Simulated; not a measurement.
# Ho2Zn4, PBE: a self-consistent calculation at fixed positions

Program: an electronic-structure code (development build), plane waves with its own PAW datasets. The cell is a known structure type with other elements put in, then strained and with its atoms displaced. It was generated, and needn't be a real material.

## Input

Lengths are in Å, energies in eV and positions fractional. Keys for the starting density, mixing and convergence are left out.

```yaml
crystal:
  lattice:
    - [-0.072901, 4.391908, 4.194541]
    - [4.307449, 0.104731, 4.016909]
    - [4.341875, 4.248701, 0.070305]
  atoms:
    - { symbol: Ho, position: [0.006466, 0.011828, 0.987202] }
    - { symbol: Ho, position: [0.270489, 0.241337, 0.239172] }
    - { symbol: Zn, position: [0.637322, 0.62741, 0.60702] }
    - { symbol: Zn, position: [0.118352, 0.621361, 0.644089] }
    - { symbol: Zn, position: [0.612223, 0.621702, 0.128913] }
    - { symbol: Zn, position: [0.623957, 0.125129, 0.621401] }
kpoints:
  mp_grid: { grid: [4, 4, 4], shift: [0.5, 0.5, 0.0] }
magnetization:
  spin_polarized: false
scf:
  occupations: { method: fermi_dirac }
  lower_state_search: "off"
hamiltonian:
  pseudopotentials: { kind: paw }
  xc: pbe
basis:
  ecutwfc: 420
```

## Result

- Free energy: -35911.2300 eV per cell, -5985.2050 eV per atom (its zero depends on the PAW datasets)
- Energy extrapolated to zero smearing: -35910.5110 eV per cell
- Valence electrons: 90
- k-points at the start of the run: 32
- Spin: not polarised

Electrons near each atom are the smooth valence density's integral over a sphere (radii in Å: Ho 1.40, Zn 1.40). The spheres may overlap, only waves up to 11 Å⁻¹ are summed, and the values aren't ionic charges.

| Atom | Electrons |
|---|---|
| Ho 1 | 18.84 |
| Ho 2 | 18.83 |
| Zn 3 | 10.99 |
| Zn 4 | 11.00 |
| Zn 5 | 10.98 |
| Zn 6 | 10.98 |

Long-wave Fourier components of the smooth valence density, as its integral over the cell times exp(-iG·r), in electrons:

| h k l | d, Å | Re | Im |
|---|---|---|---|
| 1 0 0 | 5.037 | 0.72 | -3.08 |
| 1 1 1 | 4.923 | 3.02 | 1.89 |
| 0 0 1 | 4.808 | 3.54 | -1.59 |
| 0 1 0 | 4.753 | 3.28 | -4.07 |
| 0 1 1 | 4.360 | -0.05 | -1.85 |
| 1 0 1 | 4.262 | 0.89 | 1.63 |
| 1 1 0 | 4.064 | -0.67 | -0.58 |
| 1 -1 0 | 3.060 | 27.2 | -2.29 |
| 1 1 2 | 3.036 | 27.2 | -1.16 |
| 2 1 1 | 3.033 | 27.0 | -0.64 |
| 1 0 -1 | 3.011 | 26.8 | -8.30 |
| 1 2 1 | 2.936 | 26.6 | -0.54 |
| 0 1 -1 | 2.858 | 25.9 | -2.26 |
| 1 -1 -1 | 2.646 | 24.5 | 24.6 |

This state isn't known to be the ground state.
